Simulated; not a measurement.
# Bi2Cd2I2Se4, PBE: a self-consistent calculation at fixed positions

Program: an electronic-structure code (development build), plane waves with its own PAW datasets. The cell is strained, with displaced atoms. It was generated, and needn't be a real material.

## Input

Lengths are in Å, energies in eV and positions fractional. Keys for the starting density, mixing and convergence are left out.

```yaml
crystal:
  lattice:
    - [-0.014561, 4.091128, 0.085522]
    - [6.842665, -2.069287, 0.013885]
    - [0.07215, -0.208469, -10.139403]
  atoms:
    - { symbol: Bi, position: [0.323175, 0.598271, 0.316821] }
    - { symbol: Bi, position: [0.740137, 0.371332, 0.71174] }
    - { symbol: Cd, position: [0.008406, 0.992271, 0.494471] }
    - { symbol: Cd, position: [0.966333, 0.981942, 0.999061] }
    - { symbol: I, position: [0.377487, 0.702184, 0.899235] }
    - { symbol: I, position: [0.633184, 0.2665, 0.091868] }
    - { symbol: Se, position: [0.944427, 0.855105, 0.273676] }
    - { symbol: Se, position: [0.073188, 0.173529, 0.740662] }
    - { symbol: Se, position: [0.347604, 0.713136, 0.544524] }
    - { symbol: Se, position: [0.654425, 0.27841, 0.499886] }
kpoints:
  mp_grid: { grid: [5, 3, 2], shift: [0.5, 0.5, 0.0] }
magnetization:
  spin_polarized: false
scf:
  occupations: { method: fermi_dirac }
  lower_state_search: "off"
hamiltonian:
  pseudopotentials: { kind: paw }
  xc: pbe
basis:
  ecutwfc: 420
```

## Result

- Free energy: -78203.9152 eV per cell, -7820.3915 eV per atom (its zero depends on the PAW datasets)
- Energy extrapolated to zero smearing: -78203.9130 eV per cell
- Valence electrons: 168
- k-points at the start of the run: 16
- Spin: not polarised

Electrons near each atom are the smooth valence density's integral over a sphere (radii in Å: Bi 1.40, Cd 1.40, I 1.40, Se 1.40). The spheres may overlap, only waves up to 11 Å⁻¹ are summed, and the values aren't ionic charges.

| Atom | Electrons |
|---|---|
| Bi 1 | 12.81 |
| Bi 2 | 13.29 |
| Cd 3 | 18.76 |
| Cd 4 | 18.58 |
| I 5 | 15.11 |
| I 6 | 15.10 |
| Se 7 | 15.14 |
| Se 8 | 15.42 |
| Se 9 | 15.14 |
| Se 10 | 15.36 |

Long-wave Fourier components of the smooth valence density, as its integral over the cell times exp(-iG·r), in electrons:

| h k l | d, Å | Re | Im |
|---|---|---|---|
| 0 0 1 | 10.133 | -15.9 | 5.42 |
| 0 1 0 | 6.835 | 20.7 | -1.09 |
| 0 1 -1 | 5.670 | -13.4 | 3.51 |
| 0 1 1 | 5.663 | 23.8 | -5.13 |
| 0 0 2 | 5.066 | 24.7 | 0.25 |
| 0 1 -2 | 4.073 | 51.8 | 4.12 |
| 0 1 2 | 4.068 | -4.99 | 2.45 |
| 1 -1 0 | 3.925 | 12.4 | 5.59 |
| 1 0 0 | 3.910 | 17.3 | 2.89 |
| 1 -1 -1 | 3.709 | 17.6 | 9.08 |
| 1 0 -1 | 3.698 | -5.60 | 5.34 |
| 1 -1 1 | 3.612 | -6.34 | -4.29 |
| 1 0 1 | 3.599 | 4.42 | 4.80 |
| 0 2 0 | 3.418 | -20.4 | 1.77 |

This state isn't known to be the ground state.
